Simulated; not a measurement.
# O4Na4Cu4, a composed functional: a self-consistent calculation at fixed positions

Program: an electronic-structure code (development build), plane waves with its own PAW datasets. The cell is disordered. It was generated, and needn't be a real material.

## Input

Lengths are in Å, energies in eV and positions fractional. Keys for the starting density, mixing and convergence are left out.

```yaml
crystal:
  lattice:
    - [5.381514, 2.388632, -0.350991]
    - [-1.273707, 5.831097, 0.294383]
    - [1.332666, -0.473539, 5.466655]
  atoms:
    - { symbol: O, position: [0.695502, 0.55944, 0.607847] }
    - { symbol: O, position: [0.190203, 0.522795, 0.208973] }
    - { symbol: O, position: [0.519847, 0.384514, 0.292891] }
    - { symbol: O, position: [0.489363, 0.206424, 0.520795] }
    - { symbol: Na, position: [0.306807, 0.557241, 0.765565] }
    - { symbol: Na, position: [0.438089, 0.791298, 0.29403] }
    - { symbol: Na, position: [0.872754, 0.875266, 0.024535] }
    - { symbol: Na, position: [0.947863, 0.807021, 0.505709] }
    - { symbol: Cu, position: [0.126269, 0.216837, 0.969336] }
    - { symbol: Cu, position: [0.868981, 0.252813, 0.374354] }
    - { symbol: Cu, position: [0.722817, 0.276558, 0.826577] }
    - { symbol: Cu, position: [0.500815, 0.943888, 0.76228] }
kpoints:
  mp_grid: { grid: [3, 3, 3], shift: [0.0, 0.0, 0.5] }
magnetization:
  spin_polarized: false
scf:
  occupations: { method: cold, width: 0.1598 }
  lower_state_search: "off"
hamiltonian:
  pseudopotentials: { kind: paw }
  xc:
    exchange: { pbe: { weight: 1.0, kappa: 1.277, mu: 0.1378 } }
    correlation: lyp
basis:
  ecutwfc: 420
```

## Result

- Free energy: -34518.0294 eV per cell, -2876.5024 eV per atom (its zero depends on the PAW datasets)
- Energy extrapolated to zero smearing: -34518.0340 eV per cell
- Valence electrons: 136
- k-points at the start of the run: 14
- Spin: not polarised

Electrons near each atom are the smooth valence density's integral over a sphere (radii in Å: O 0.95, Na 1.40, Cu 1.40). The spheres may overlap, only waves up to 11 Å⁻¹ are summed, and the values aren't ionic charges.

| Atom | Electrons |
|---|---|
| O 1 | 5.48 |
| O 2 | 5.39 |
| O 3 | 5.32 |
| O 4 | 5.40 |
| Na 5 | 8.39 |
| Na 6 | 8.28 |
| Na 7 | 8.34 |
| Na 8 | 8.38 |
| Cu 9 | 18.26 |
| Cu 10 | 18.29 |
| Cu 11 | 18.31 |
| Cu 12 | 18.38 |

Long-wave Fourier components of the smooth valence density, as the integral over the cell of the density times exp(-iG·r), in electrons:

| h k l | d, Å | Re | Im |
|---|---|---|---|
| 0 1 0 | 5.821 | 6.43 | -28.4 |
| 1 0 0 | 5.722 | -4.25 | 15.8 |
| 0 0 1 | 5.568 | 2.88 | 16.6 |
| 1 1 0 | 4.593 | 11.1 | -10.0 |
| 1 0 1 | 4.312 | 3.01 | -34.5 |
| 0 1 -1 | 4.269 | 5.24 | -20.6 |
| 0 1 1 | 3.816 | 8.77 | -0.13 |
| 1 0 -1 | 3.731 | 14.3 | 5.29 |
| 1 -1 0 | 3.709 | -17.7 | 19.0 |
| 1 1 1 | 3.591 | -11.1 | -13.2 |
| 1 1 -1 | 3.497 | -8.36 | 6.33 |
| 1 -1 1 | 3.352 | 20.2 | 0.93 |
| 0 2 0 | 2.910 | -31.2 | 15.8 |
| 1 -1 -1 | 2.876 | 6.29 | 23.1 |

This state isn't known to be the ground state.
